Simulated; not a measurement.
# S8Lu4Cd2, PBE: a self-consistent calculation at fixed positions

Program: an electronic-structure code (development build), plane waves with its own PAW datasets. The cell is a known structure type with other elements put in, then strained and with its atoms displaced. It was generated, and needn't be a real material.

## Input

Lengths are in Å, energies in eV and positions fractional. Keys for the starting density, mixing and convergence are left out.

```yaml
crystal:
  lattice:
    - [0.009491, 5.588823, 5.583842]
    - [5.634343, -0.006478, 5.59981]
    - [5.617774, 5.588221, 0.010092]
  atoms:
    - { symbol: S, position: [0.370739, 0.386896, 0.360526] }
    - { symbol: S, position: [0.395276, 0.883332, 0.881388] }
    - { symbol: S, position: [0.381393, 0.374497, 0.864203] }
    - { symbol: S, position: [0.875052, 0.368499, 0.875906] }
    - { symbol: S, position: [0.849036, 0.374812, 0.387611] }
    - { symbol: S, position: [0.874346, 0.857386, 0.888193] }
    - { symbol: S, position: [0.371544, 0.867891, 0.390278] }
    - { symbol: S, position: [0.863708, 0.872845, 0.388855] }
    - { symbol: Lu, position: [0.652921, 0.626999, 0.619442] }
    - { symbol: Lu, position: [0.125107, 0.645785, 0.611495] }
    - { symbol: Lu, position: [0.615512, 0.650898, 0.09945] }
    - { symbol: Lu, position: [0.64355, 0.136849, 0.600221] }
    - { symbol: Cd, position: [0.998827, 0.003532, 0.999219] }
    - { symbol: Cd, position: [0.226471, 0.263483, 0.265049] }
kpoints:
  mp_grid: { grid: [3, 3, 3], shift: [0.5, 0.5, 0.0] }
magnetization:
  spin_polarized: false
scf:
  occupations: { method: fermi_dirac }
  lower_state_search: "off"
hamiltonian:
  pseudopotentials: { kind: paw }
  xc: pbe
basis:
  ecutwfc: 420
```

## Result

- Free energy: -82676.5451 eV per cell, -5905.4675 eV per atom (its zero depends on the PAW datasets)
- Energy extrapolated to zero smearing: -82676.5450 eV per cell
- Valence electrons: 188
- k-points at the start of the run: 14
- Spin: not polarised

Electrons near each atom are the smooth valence density's integral over a sphere (radii in Å: S 1.32, Lu 1.40, Cd 1.40). The spheres may overlap, only waves up to 11 Å⁻¹ are summed, and the values aren't ionic charges.

| Atom | Electrons |
|---|---|
| S 1 | 5.39 |
| S 2 | 5.43 |
| S 3 | 5.31 |
| S 4 | 5.41 |
| S 5 | 5.48 |
| S 6 | 5.41 |
| S 7 | 5.37 |
| S 8 | 5.48 |
| Lu 9 | 22.77 |
| Lu 10 | 22.75 |
| Lu 11 | 22.84 |
| Lu 12 | 22.80 |
| Cd 13 | 18.80 |
| Cd 14 | 18.82 |

Long-wave Fourier components of the smooth valence density, as its integral over the cell times exp(-iG·r), in electrons:

| h k l | d, Å | Re | Im |
|---|---|---|---|
| 0 1 0 | 6.481 | -12.0 | 17.2 |
| 1 1 1 | 6.471 | -12.4 | -17.0 |
| 1 0 0 | 6.457 | -8.50 | 18.5 |
| 0 0 1 | 6.456 | -17.5 | 12.5 |
| 0 1 1 | 5.621 | -1.45 | 2.74 |
| 1 0 1 | 5.592 | -8.96 | -1.02 |
| 1 1 0 | 5.587 | 0.59 | -1.32 |
| 1 2 1 | 3.972 | 30.8 | -3.76 |
| 1 -1 0 | 3.967 | 30.0 | 3.46 |
| 1 1 2 | 3.962 | 31.2 | -2.57 |
| 0 1 -1 | 3.954 | 31.9 | 4.84 |
| 1 0 -1 | 3.953 | 29.7 | -2.15 |
| 2 1 1 | 3.950 | 32.0 | 8.64 |
| 0 2 1 | 3.392 | 43.2 | 38.4 |

This state isn't known to be the ground state.
